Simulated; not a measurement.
# I2Na2O4H8, a composed functional: a self-consistent calculation at fixed positions

Program: an electronic-structure code (development build), plane waves with its own PAW datasets. The cell is strained, with displaced atoms. It was generated, and needn't be a real material.

## Input

Lengths are in Å, energies in eV and positions fractional. Keys for the starting density, mixing and convergence are left out.

```yaml
crystal:
  lattice:
    - [5.982913, 0.020665, 0.016048]
    - [-2.955993, 6.173994, 0.128795]
    - [-1.036633, -2.834014, 6.467101]
  atoms:
    - { symbol: I, position: [0.137257, 0.878061, 0.22078] }
    - { symbol: I, position: [0.859487, 0.125524, 0.776368] }
    - { symbol: Na, position: [0.819184, 0.637037, 0.472925] }
    - { symbol: Na, position: [0.187306, 0.356854, 0.527012] }
    - { symbol: O, position: [0.374118, 0.506824, 0.291743] }
    - { symbol: O, position: [0.612693, 0.480338, 0.7034] }
    - { symbol: O, position: [0.217751, 0.724054, 0.712872] }
    - { symbol: O, position: [0.784384, 0.269119, 0.278374] }
    - { symbol: H, position: [0.376145, 0.841265, 0.729512] }
    - { symbol: H, position: [0.625748, 0.152267, 0.271899] }
    - { symbol: H, position: [0.203583, 0.745332, 0.856517] }
    - { symbol: H, position: [0.787296, 0.247724, 0.14294] }
    - { symbol: H, position: [0.268776, 0.365122, 0.149732] }
    - { symbol: H, position: [0.723853, 0.618681, 0.83781] }
    - { symbol: H, position: [0.345585, 0.629496, 0.289385] }
    - { symbol: H, position: [0.653103, 0.366276, 0.723994] }
kpoints:
  mp_grid: { grid: [4, 3, 3], shift: [0.0, 0.0, 0.0] }
magnetization:
  spin_polarized: false
scf:
  occupations: { method: fermi_dirac, width: 0.0112 }
  lower_state_search: "off"
hamiltonian:
  pseudopotentials: { kind: paw }
  xc: { exchange: pbe, correlation: lda }
basis:
  ecutwfc: 420
```

## Result

- Free energy: -20583.8436 eV per cell, -1286.4902 eV per atom (its zero depends on the PAW datasets)
- Energy extrapolated to zero smearing: -20583.8436 eV per cell
- Valence electrons: 84
- k-points at the start of the run: 19
- Spin: not polarised

Electrons near each atom are the smooth valence density's integral over a sphere (radii in Å: I 1.40, Na 1.40, O 0.95, H 0.66). The spheres may overlap, only waves up to 11 Å⁻¹ are summed, and the values aren't ionic charges.

| Atom | Electrons |
|---|---|
| I 1 | 15.18 |
| I 2 | 15.18 |
| Na 3 | 8.30 |
| Na 4 | 8.33 |
| O 5 | 5.98 |
| O 6 | 5.99 |
| O 7 | 6.04 |
| O 8 | 6.08 |
| H 9 | 1.24 |
| H 10 | 1.17 |
| H 11 | 0.93 |
| H 12 | 1.13 |
| H 13 | 0.85 |
| H 14 | 0.93 |
| H 15 | 1.16 |
| H 16 | 1.10 |

Long-wave Fourier components of the smooth valence density, as its integral over the cell times exp(-iG·r), in electrons:

| h k l | d, Å | Re | Im |
|---|---|---|---|
| 0 0 1 | 6.531 | -15.0 | -0.03 |
| 0 1 0 | 5.721 | -3.54 | -0.98 |
| 0 1 -1 | 5.452 | 6.70 | 0.48 |
| 1 -1 0 | 5.362 | -0.81 | 0.00 |
| 1 0 0 | 5.150 | 16.9 | -0.29 |
| 1 0 -1 | 4.817 | 14.3 | 0.86 |
| 1 -1 1 | 4.229 | -24.2 | -0.39 |
| 1 -1 -1 | 4.064 | 10.4 | 0.49 |
| 0 1 1 | 3.667 | 22.2 | -0.25 |
| 1 0 1 | 3.553 | -13.5 | -0.30 |
| 0 1 -2 | 3.458 | -17.2 | 0.78 |
| 1 1 -1 | 3.395 | 11.8 | -0.66 |
| 1 -2 0 | 3.280 | -36.0 | 0.52 |
| 1 -2 1 | 3.266 | -21.3 | -1.05 |

This state isn't known to be the ground state.
